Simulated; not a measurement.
# InAg2, r2SCAN: a self-consistent calculation at fixed positions

Program: an electronic-structure code (development build), plane waves with its own PAW datasets. The cell is a crystal's, with a point defect. It was generated, and needn't be a real material.

## Input

Lengths are in Å, energies in eV and positions fractional. Keys for the starting density, mixing and convergence are left out.

```yaml
crystal:
  lattice:
    - [-0.062546, 3.501991, 3.554847]
    - [3.386041, 0.085196, 3.407105]
    - [3.563098, 3.531307, -0.091861]
  atoms:
    - { symbol: In, position: [0.993024, 0.034569, 0.996787] }
    - { symbol: Ag, position: [0.235219, 0.265627, 0.20196] }
    - { symbol: Ag, position: [0.685073, 0.776675, 0.75363] }
kpoints:
  mp_grid: { grid: [5, 5, 4], shift: [0.5, 0.0, 0.5] }
magnetization:
  spin_polarized: false
scf:
  occupations: { method: fermi_dirac }
  lower_state_search: "off"
hamiltonian:
  pseudopotentials: { kind: paw }
  xc: r2scan
basis:
  ecutwfc: 500
```

## Result

- Free energy: -20818.5393 eV per cell, -6939.5131 eV per atom (its zero depends on the PAW datasets)
- Energy extrapolated to zero smearing: -20818.5167 eV per cell
- Valence electrons: 51
- k-points at the start of the run: 50
- Spin: not polarised

Electrons near each atom are the smooth valence density's integral over a sphere (radii in Å: In 1.40, Ag 1.40). The spheres may overlap, only waves up to 11 Å⁻¹ are summed, and the values aren't ionic charges.

| Atom | Electrons |
|---|---|
| In 1 | 11.36 |
| Ag 2 | 17.92 |
| Ag 3 | 17.90 |

Long-wave Fourier components of the smooth valence density, as the integral over the cell of the density times exp(-iG·r), in electrons:

| h k l | d, Å | Re | Im |
|---|---|---|---|
| 0 0 1 | 4.156 | 14.3 | 0.87 |
| 1 0 0 | 4.109 | 4.76 | -0.77 |
| 1 1 1 | 4.016 | 7.99 | -1.73 |
| 0 1 0 | 3.886 | 9.84 | -2.09 |
| 1 1 0 | 3.520 | -19.1 | -4.76 |
| 0 1 1 | 3.498 | -19.0 | -1.86 |
| 1 0 1 | 3.472 | -17.2 | -10.0 |
| 1 0 -1 | 2.571 | 27.5 | 2.50 |
| 1 1 2 | 2.507 | 25.9 | 7.41 |
| 2 1 1 | 2.494 | 25.0 | 9.78 |
| 0 1 -1 | 2.451 | 26.4 | -7.13 |
| 1 -1 0 | 2.424 | 25.0 | 9.30 |
| 1 2 1 | 2.401 | 26.2 | 0.41 |
| 0 1 2 | 2.167 | -1.28 | -1.91 |

This state isn't known to be the ground state.
